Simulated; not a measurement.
# Be2Li2Mn2, a composed functional: a self-consistent calculation at fixed positions

Program: an electronic-structure code (development build), plane waves with its own PAW datasets. The cell is a known structure type with other elements put in, at an estimated volume. It was generated, and needn't be a real material.

## Input

Lengths are in Å, energies in eV and positions fractional. Keys for the starting density, mixing and convergence are left out.

```yaml
crystal:
  lattice:
    - [3.681604, 0.0, 0.0]
    - [-1.840802, 3.188363, 0.0]
    - [0.0, 0.0, 5.972635]
  atoms:
    - { symbol: Be, position: [0.3333, 0.6667, 0.0] }
    - { symbol: Be, position: [0.6666, 0.3333, 0.5] }
    - { symbol: Li, position: [0.0, 0.0, 0.159] }
    - { symbol: Li, position: [0.0, 0.0, 0.659] }
    - { symbol: Mn, position: [0.3333, 0.6667, 0.391] }
    - { symbol: Mn, position: [0.6666, 0.3333, 0.891] }
kpoints:
  mp_grid: { grid: [6, 6, 3], shift: [0.0, 0.0, 0.0] }
magnetization:
  spin_polarized: false
scf:
  occupations: { method: fermi_dirac, width: 0.0797 }
  lower_state_search: "off"
hamiltonian:
  pseudopotentials: { kind: paw }
  xc: { exchange: slater, correlation: pbe }
basis:
  ecutwfc: 420
```

## Result

- Free energy: -8192.0862 eV per cell, -1365.3477 eV per atom (its zero depends on the PAW datasets)
- Energy extrapolated to zero smearing: -8191.9769 eV per cell
- Valence electrons: 40
- k-points at the start of the run: 34
- Spin: not polarised

Electrons near each atom are the smooth valence density's integral over a sphere (radii in Å: Be 1.31, Li 1.40, Mn 1.40). The spheres may overlap, only waves up to 11 Å⁻¹ are summed, and the values aren't ionic charges.

| Atom | Electrons |
|---|---|
| Be 1 | 2.18 |
| Be 2 | 2.18 |
| Li 3 | 3.31 |
| Li 4 | 3.31 |
| Mn 5 | 14.42 |
| Mn 6 | 14.42 |

Long-wave Fourier components of the smooth valence density, as its integral over the cell times exp(-iG·r), in electrons:

| h k l | d, Å | Re | Im |
|---|---|---|---|
| 0 1 0 | 3.188 | -7.45 | 0.00 |
| 1 0 0 | 3.188 | -7.46 | 0.00 |
| 1 -1 0 | 3.188 | -7.46 | 0.00 |
| 0 0 2 | 2.986 | 3.73 | 16.7 |
| 0 1 1 | 2.813 | 10.8 | -12.5 |
| 0 1 -1 | 2.813 | -10.8 | -12.5 |
| 1 0 1 | 2.813 | -10.8 | 12.5 |
| 1 0 -1 | 2.813 | 10.8 | 12.5 |
| 1 -1 1 | 2.813 | 10.8 | -12.5 |
| 1 -1 -1 | 2.813 | -10.8 | -12.5 |
| 0 1 2 | 2.180 | -3.00 | -10.8 |
| 0 1 -2 | 2.180 | -3.00 | 10.8 |
| 1 0 2 | 2.180 | -3.00 | -10.8 |
| 1 0 -2 | 2.180 | -3.01 | 10.8 |

This state isn't known to be the ground state.
